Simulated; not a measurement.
# Bi, PBE0: a self-consistent calculation at fixed positions

Program: an electronic-structure code (development build), plane waves with its own PAW datasets. The system is an isolated atom, molecule or cluster in a periodic box.

## Input

Lengths are in Å, energies in eV and positions fractional. Keys for the starting density, mixing and convergence are left out.

```yaml
crystal:
  lattice:
    - [9.47169, 0.0, 0.0]
    - [0.0, 8.99564, 0.0]
    - [0.0, 0.0, 9.578603]
  atoms:
    - { symbol: Bi, position: [0.5, 0.5, 0.5], spin: 3.0 }
kpoints:
  mp_grid: { grid: [1, 1, 1], shift: [0, 0, 0] }
magnetization:
  spin_polarized: true
scf:
  occupations: { method: fermi_dirac }
hamiltonian:
  pseudopotentials: { kind: paw }
  xc: pbe0
basis:
  ecutwfc: 420
```

## Result

- Free energy: -12394.8965 eV per cell, -12394.8965 eV per atom (its zero depends on the PAW datasets)
- Energy extrapolated to zero smearing: -12394.8965 eV per cell
- Valence electrons: 15
- k-points at the start of the run: 1
- Spin: collinear
- Total spin moment of the cell: about 3.0 μB

Electrons near each atom are the smooth valence density's integral over a sphere (radii in Å: Bi 1.40). The spheres may overlap, only waves up to 11 Å⁻¹ are summed, and the values aren't ionic charges. The spin moments are the program's own, from other spheres that don't overlap.

| Atom | Electrons | Spin moment, μB |
|---|---|---|
| Bi 1 | 12.67 | 2.99 |

Long-wave Fourier components of the smooth valence density, as its integral over the cell times exp(-iG·r), in electrons:

| h k l | d, Å | Re | Im |
|---|---|---|---|
| 0 0 1 | 9.579 | -13.9 | 0.00 |
| 1 0 0 | 9.472 | -13.9 | 0.00 |
| 0 1 0 | 8.996 | -13.8 | 0.00 |
| 1 0 1 | 6.735 | 12.9 | 0.00 |
| 1 0 -1 | 6.735 | 12.9 | 0.00 |
| 0 1 1 | 6.557 | 12.8 | 0.00 |
| 0 1 -1 | 6.557 | 12.8 | 0.00 |
| 1 1 0 | 6.523 | 12.8 | 0.00 |
| 1 -1 0 | 6.523 | 12.8 | 0.00 |
| 1 1 1 | 5.391 | -11.9 | 0.00 |
| 1 1 -1 | 5.391 | -11.9 | 0.00 |
| 1 -1 1 | 5.391 | -11.9 | 0.00 |
| 1 -1 -1 | 5.391 | -11.9 | 0.00 |
| 0 0 2 | 4.789 | 11.3 | 0.00 |

This state isn't known to be the ground state.
